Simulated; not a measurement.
# Nd2O2, r2SCAN +U: a self-consistent calculation at fixed positions

Program: an electronic-structure code (development build), plane waves with its own PAW datasets. The cell is a known structure type with other elements put in, at an estimated volume. It was generated, and needn't be a real material.

## Input

Lengths are in Å, energies in eV and positions fractional. Keys for the starting density, mixing and convergence are left out.

```yaml
crystal:
  lattice:
    - [5.20988112, 2.60494056, 2.60494056]
    - [2.60494056, 5.20988112, 2.60494056]
    - [2.60494056, 2.60494056, 5.20988112]
  symmetry: { detect: false, time_reversal: true }
  atoms:
    - { symbol: Nd, position: [0.0, 0.0, 0.0], spin: 4.0 }
    - { symbol: Nd, position: [0.5, 0.5, 0.5], spin: 4.0 }
    - { symbol: O, position: [0.25, 0.25, 0.25] }
    - { symbol: O, position: [0.75, 0.75, 0.75] }
kpoints:
  mp_grid: { grid: [6, 6, 6], shift: [0.0, 0.0, 0.0] }
magnetization:
  spin_polarized: true
scf:
  occupations: { method: fermi_dirac }
hamiltonian:
  pseudopotentials: { kind: paw }
  xc: r2scan
  hubbard:
    projectors: all-electron-ortho-atomic
    sites: [{ species: Nd, l: f, u_eff: 3.49 }]
basis:
  ecutwfc: 500
```

## Result

- Free energy: -15833.6309 eV per cell, -3958.4077 eV per atom (its zero depends on the PAW datasets)
- Energy extrapolated to zero smearing: -15833.5752 eV per cell
- Valence electrons: 40
- k-points at the start of the run: 112
- Spin: collinear
- Total spin moment of the cell: about 7.2 μB

Electrons near each atom are the smooth valence density's integral over a sphere (radii in Å: Nd 1.40, O 0.95). The spheres may overlap, only waves up to 11 Å⁻¹ are summed, and the values aren't ionic charges. The spin moments are the program's own, from other spheres that don't overlap.

| Atom | Electrons | Spin moment, μB |
|---|---|---|
| Nd 1 | 11.59 | 3.33 |
| Nd 2 | 11.59 | 3.34 |
| O 3 | 5.64 | -0.05 |
| O 4 | 5.64 | -0.05 |

Long-wave Fourier components of the smooth valence density, as its integral over the cell times exp(-iG·r), in electrons:

| h k l | d, Å | Re | Im |
|---|---|---|---|
| 0 1 1 | 3.008 | 4.19 | 0.00 |
| 1 0 1 | 3.008 | 4.19 | 0.00 |
| 1 1 0 | 3.008 | 4.19 | 0.00 |
| 2 2 2 | 3.008 | 4.20 | 0.00 |
| 1 1 2 | 2.605 | 19.2 | 0.00 |
| 2 1 1 | 2.605 | 19.2 | 0.00 |
| 1 2 1 | 2.605 | 19.2 | 0.00 |
| 3 2 3 | 1.842 | 10.4 | 0.00 |
| 0 1 -1 | 1.842 | 10.3 | 0.00 |
| 1 0 -1 | 1.842 | 10.3 | 0.00 |
| 1 -1 0 | 1.842 | 10.3 | 0.00 |
| 3 3 2 | 1.842 | 10.4 | 0.00 |
| 2 3 3 | 1.842 | 10.4 | 0.00 |
| 4 3 3 | 1.571 | -1.05 | 0.00 |

This state isn't known to be the ground state. An open f shell has many self-consistent states, and a run often ends in a higher one.
